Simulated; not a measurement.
# Pb4Mg4Sr2, r2SCAN: a self-consistent calculation at fixed positions

Program: an electronic-structure code (development build), plane waves with its own PAW datasets. The cell is a known structure type with other elements put in, then strained and with its atoms displaced. It was generated, and needn't be a real material.

## Input

Lengths are in Å, energies in eV and positions fractional. Keys for the starting density, mixing and convergence are left out.

```yaml
crystal:
  lattice:
    - [4.881951, -0.075263, 0.066842]
    - [-0.075263, 4.918376, -0.057057]
    - [0.161892, -0.138192, 11.978787]
  atoms:
    - { symbol: Pb, position: [0.994049, 0.501383, 0.865399] }
    - { symbol: Pb, position: [0.509756, 0.990392, 0.138338] }
    - { symbol: Mg, position: [0.008431, 0.001395, 0.003378] }
    - { symbol: Mg, position: [0.509794, 0.510093, 0.99591] }
    - { symbol: Mg, position: [0.002855, 0.495204, 0.63393] }
    - { symbol: Mg, position: [0.496732, 0.002754, 0.372435] }
    - { symbol: Sr, position: [0.00108, 0.493322, 0.250018] }
    - { symbol: Sr, position: [0.503821, 0.007935, 0.745128] }
    - { symbol: Pb, position: [0.998131, 0.990578, 0.498997] }
    - { symbol: Pb, position: [0.490126, 0.502165, 0.502899] }
kpoints:
  mp_grid: { grid: [4, 4, 2], shift: [0.5, 0.0, 0.5] }
magnetization:
  spin_polarized: false
scf:
  occupations: { method: gaussian, width: 0.1143 }
  lower_state_search: "off"
hamiltonian:
  pseudopotentials: { kind: paw }
  xc: r2scan
basis:
  ecutwfc: 500
```

## Result

- Free energy: -62503.4020 eV per cell, -6250.3402 eV per atom (its zero depends on the PAW datasets)
- Energy extrapolated to zero smearing: -62503.3923 eV per cell
- Valence electrons: 116
- k-points at the start of the run: 16
- Spin: not polarised

Electrons near each atom are the smooth valence density's integral over a sphere (radii in Å: Pb 1.40, Mg 1.40, Sr 1.40). The spheres may overlap, only waves up to 11 Å⁻¹ are summed, and the values aren't ionic charges.

| Atom | Electrons |
|---|---|
| Pb 1 | 12.24 |
| Pb 2 | 12.23 |
| Mg 3 | 8.86 |
| Mg 4 | 8.87 |
| Mg 5 | 8.98 |
| Mg 6 | 8.99 |
| Sr 7 | 7.95 |
| Sr 8 | 7.96 |
| Pb 9 | 12.16 |
| Pb 10 | 12.16 |

Long-wave Fourier components of the smooth valence density, as its integral over the cell times exp(-iG·r), in electrons:

| h k l | d, Å | Re | Im |
|---|---|---|---|
| 0 0 1 | 11.973 | -3.33 | 0.26 |
| 0 0 2 | 5.987 | 21.0 | -0.55 |
| 0 1 0 | 4.916 | -0.02 | 0.96 |
| 1 0 0 | 4.879 | 0.04 | 0.40 |
| 0 1 -1 | 4.584 | -1.16 | 15.9 |
| 1 0 1 | 4.561 | 0.60 | 15.6 |
| 0 1 1 | 4.512 | -0.08 | -15.0 |
| 1 0 -1 | 4.477 | 0.65 | -12.6 |
| 0 0 3 | 3.991 | -6.80 | 0.30 |
| 0 1 -2 | 3.842 | -0.12 | 5.35 |
| 1 0 2 | 3.832 | 0.01 | 2.54 |
| 0 1 2 | 3.758 | 0.54 | -2.02 |
| 1 0 -2 | 3.734 | -0.36 | -3.50 |
| 1 -1 0 | 3.516 | -10.7 | 0.79 |

This state isn't known to be the ground state.
